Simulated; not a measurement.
# BiMo2O8, BLYP: a self-consistent calculation at fixed positions

Program: an electronic-structure code (development build), plane waves with its own PAW datasets. The cell is a crystal's, with a point defect. It was generated, and needn't be a real material.

## Input

Lengths are in Å, energies in eV and positions fractional. Keys for the starting density, mixing and convergence are left out.

```yaml
crystal:
  lattice:
    - [3.965169, -0.159583, 0.127822]
    - [2.288824, -7.543729, 0.163557]
    - [-0.183525, 0.074555, -5.552899]
  atoms:
    - { symbol: Bi, position: [0.317339, 0.362734, 0.771109] }
    - { symbol: Mo, position: [0.090124, 0.836381, 0.736096] }
    - { symbol: Mo, position: [0.915952, 0.161662, 0.250577] }
    - { symbol: O, position: [0.000913, 0.994934, 0.001991] }
    - { symbol: O, position: [0.004641, 0.00135, 0.501002] }
    - { symbol: O, position: [0.61691, 0.773952, 0.760121] }
    - { symbol: O, position: [0.360492, 0.241241, 0.248376] }
    - { symbol: O, position: [0.191887, 0.650948, 0.515424] }
    - { symbol: O, position: [0.840513, 0.351636, 0.00802] }
    - { symbol: O, position: [0.809216, 0.352535, 0.489166] }
    - { symbol: O, position: [0.170209, 0.643373, 0.987927] }
kpoints:
  mp_grid: { grid: [5, 3, 3], shift: [0.0, 0.0, 0.0] }
magnetization:
  spin_polarized: false
scf:
  occupations: { method: gaussian, width: 0.086 }
  lower_state_search: "off"
hamiltonian:
  pseudopotentials: { kind: paw }
  xc: blyp
basis:
  ecutwfc: 420
```

## Result

- Free energy: -26912.9953 eV per cell, -2446.6359 eV per atom (its zero depends on the PAW datasets)
- Energy extrapolated to zero smearing: -26912.9861 eV per cell
- Valence electrons: 91
- k-points at the start of the run: 23
- Spin: not polarised

Electrons near each atom are the smooth valence density's integral over a sphere (radii in Å: Bi 1.40, Mo 1.40, O 0.95). The spheres may overlap, only waves up to 11 Å⁻¹ are summed, and the values aren't ionic charges.

| Atom | Electrons |
|---|---|
| Bi 1 | 12.47 |
| Mo 2 | 13.68 |
| Mo 3 | 13.46 |
| O 4 | 5.84 |
| O 5 | 5.85 |
| O 6 | 5.58 |
| O 7 | 5.62 |
| O 8 | 5.57 |
| O 9 | 5.62 |
| O 10 | 5.61 |
| O 11 | 5.46 |

Long-wave Fourier components of the smooth valence density, as its integral over the cell times exp(-iG·r), in electrons:

| h k l | d, Å | Re | Im |
|---|---|---|---|
| 0 1 0 | 7.444 | 2.95 | -9.68 |
| 0 0 1 | 5.543 | 0.99 | 11.7 |
| 0 1 -1 | 4.495 | 19.4 | 5.14 |
| 0 1 1 | 4.398 | -22.1 | -7.94 |
| 1 1 0 | 3.895 | 23.7 | 8.06 |
| 1 0 0 | 3.744 | 23.3 | -9.64 |
| 0 2 0 | 3.722 | -15.1 | 10.4 |
| 1 1 -1 | 3.295 | 7.43 | 4.05 |
| 1 2 0 | 3.218 | 5.27 | -2.02 |
| 1 0 -1 | 3.184 | -10.2 | 3.43 |
| 0 2 -1 | 3.123 | 22.6 | 2.20 |
| 1 1 1 | 3.089 | -12.6 | -2.21 |
| 0 2 1 | 3.058 | -21.6 | -0.59 |
| 1 0 1 | 3.027 | 9.78 | -4.21 |

This state isn't known to be the ground state.
